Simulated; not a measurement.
# P6Cd4Br2, a composed functional: a self-consistent calculation at fixed positions

Program: an electronic-structure code (development build), plane waves with its own PAW datasets. The cell is a crystal's, with a point defect. It was generated, and needn't be a real material.

## Input

Lengths are in Å, energies in eV and positions fractional. Keys for the starting density, mixing and convergence are left out.

```yaml
crystal:
  lattice:
    - [4.132142, 4.676557, -0.013613]
    - [4.130202, -4.674833, -0.12724]
    - [1.507279, -0.092392, -7.472532]
  atoms:
    - { symbol: P, position: [0.141693, 0.843843, 0.987733] }
    - { symbol: Cd, position: [0.836474, 0.124864, 0.504683] }
    - { symbol: Cd, position: [0.645995, 0.36711, 0.93118] }
    - { symbol: Cd, position: [0.354602, 0.640005, 0.42262] }
    - { symbol: P, position: [0.157981, 0.103165, 0.693914] }
    - { symbol: P, position: [0.096451, 0.158381, 0.186108] }
    - { symbol: P, position: [0.045168, 0.456796, 0.985295] }
    - { symbol: P, position: [0.447758, 0.039029, 0.486082] }
    - { symbol: P, position: [0.422238, 0.328153, 0.214264] }
    - { symbol: Cd, position: [0.351131, 0.42614, 0.717025] }
    - { symbol: Br, position: [0.634643, 0.903585, 0.925013] }
    - { symbol: Br, position: [0.867733, 0.59615, 0.434502] }
kpoints:
  mp_grid: { grid: [3, 3, 3], shift: [0.5, 0.0, 0.5] }
magnetization:
  spin_polarized: false
scf:
  occupations: { method: fermi_dirac }
  lower_state_search: "off"
hamiltonian:
  pseudopotentials: { kind: paw }
  xc: { exchange: { rpbe: 0.51, rpw86: 0.49 }, correlation: lyp }
basis:
  ecutwfc: 420
```

## Result

- Free energy: -43306.8848 eV per cell, -3608.9071 eV per atom (its zero depends on the PAW datasets)
- Energy extrapolated to zero smearing: -43306.8076 eV per cell
- Valence electrons: 124
- k-points at the start of the run: 14
- Spin: not polarised

Electrons near each atom are the smooth valence density's integral over a sphere (radii in Å: P 1.39, Cd 1.40, Br 1.40). The spheres may overlap, only waves up to 11 Å⁻¹ are summed, and the values aren't ionic charges.

| Atom | Electrons |
|---|---|
| P 1 | 4.10 |
| Cd 2 | 18.75 |
| Cd 3 | 18.87 |
| Cd 4 | 18.79 |
| P 5 | 4.59 |
| P 6 | 4.53 |
| P 7 | 4.51 |
| P 8 | 4.46 |
| P 9 | 4.55 |
| Cd 10 | 19.11 |
| Br 11 | 6.00 |
| Br 12 | 6.05 |

Long-wave Fourier components of the smooth valence density, as its integral over the cell times exp(-iG·r), in electrons:

| h k l | d, Å | Re | Im |
|---|---|---|---|
| 0 0 1 | 7.444 | -16.7 | 14.4 |
| 1 0 0 | 6.126 | -18.7 | -3.17 |
| 0 1 0 | 6.093 | -21.3 | -21.4 |
| 0 1 1 | 5.189 | 7.81 | -16.7 |
| 1 0 1 | 5.112 | -4.31 | 0.58 |
| 1 -1 0 | 4.675 | 5.32 | 18.8 |
| 1 0 -1 | 4.423 | -5.10 | 18.4 |
| 0 1 -1 | 4.351 | -21.9 | 0.97 |
| 1 1 0 | 4.036 | 37.7 | 15.9 |
| 1 -1 -1 | 4.003 | -1.64 | -47.6 |
| 1 1 1 | 3.917 | -25.1 | -3.65 |
| 1 -1 1 | 3.916 | 3.99 | -23.8 |
| 0 0 2 | 3.722 | 26.2 | 19.9 |
| 0 1 2 | 3.462 | -0.26 | -9.26 |

This state isn't known to be the ground state.
